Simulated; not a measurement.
# Ag4Ca4, LDA with spin-orbit coupling: a self-consistent calculation at fixed positions

Program: an electronic-structure code (development build), plane waves with its own PAW datasets. The cell is strained, with displaced atoms. It was generated, and needn't be a real material.

## Input

Lengths are in Å, energies in eV and positions fractional. Keys for the starting density, mixing and convergence are left out.

```yaml
crystal:
  lattice:
    - [8.020444, 0.073255, -0.070518]
    - [1.953581, -5.828702, 0.032745]
    - [0.040185, 0.040809, -4.563068]
  atoms:
    - { symbol: Ag, position: [0.218113, 0.159985, 0.020759] }
    - { symbol: Ag, position: [0.703485, 0.180946, 0.025495] }
    - { symbol: Ag, position: [0.283867, 0.864633, 0.507542] }
    - { symbol: Ag, position: [0.755391, 0.865227, 0.484793] }
    - { symbol: Ca, position: [0.096121, 0.702665, 0.994502] }
    - { symbol: Ca, position: [0.592845, 0.685914, 0.007005] }
    - { symbol: Ca, position: [0.43418, 0.313075, 0.474067] }
    - { symbol: Ca, position: [0.890383, 0.355134, 0.507762] }
kpoints:
  mp_grid: { grid: [3, 3, 4], shift: [0.0, 0.5, 0.5] }
magnetization:
  noncollinear: true
  spin_orbit: true
scf:
  occupations: { method: fermi_dirac }
hamiltonian:
  pseudopotentials: { kind: paw_fr }
  xc: lda
basis:
  ecutwfc: 420
```

## Result

- Free energy: -36934.0227 eV per cell, -4616.7528 eV per atom (its zero depends on the PAW datasets)
- Energy extrapolated to zero smearing: -36933.9549 eV per cell
- Valence electrons: 116
- k-points at the start of the run: 18
- Spin: spinor wavefunctions, with every site's spin moment under 0.01 μB

Electrons near each atom are the smooth valence density's integral over a sphere (radii in Å: Ag 1.40, Ca 1.40). The spheres may overlap, only waves up to 11 Å⁻¹ are summed, and the values aren't ionic charges.

| Atom | Electrons |
|---|---|
| Ag 1 | 18.04 |
| Ag 2 | 18.10 |
| Ag 3 | 18.05 |
| Ag 4 | 18.08 |
| Ca 5 | 8.38 |
| Ca 6 | 8.45 |
| Ca 7 | 8.43 |
| Ca 8 | 8.41 |

Long-wave Fourier components of the smooth valence density, as the integral over the cell of the density times exp(-iG·r), in electrons:

| h k l | d, Å | Re | Im |
|---|---|---|---|
| 1 0 0 | 7.627 | -6.13 | 1.92 |
| 0 1 0 | 5.846 | 24.8 | -2.91 |
| 1 1 0 | 5.540 | -0.67 | -2.71 |
| 0 0 1 | 4.562 | -0.16 | -6.27 |
| 1 -1 0 | 4.071 | -3.74 | -4.73 |
| 1 0 1 | 3.954 | 4.30 | -0.59 |
| 1 0 -1 | 3.877 | 0.01 | -4.14 |
| 2 0 0 | 3.813 | -42.8 | -7.68 |
| 2 1 0 | 3.772 | -31.0 | -2.49 |
| 0 1 -1 | 3.627 | 0.48 | -21.0 |
| 0 1 1 | 3.567 | -7.07 | -25.1 |
| 1 1 -1 | 3.522 | 0.29 | -0.09 |
| 1 1 1 | 3.521 | 5.33 | 2.21 |
| 1 -1 1 | 3.074 | 2.77 | -4.75 |

This state isn't known to be the ground state.
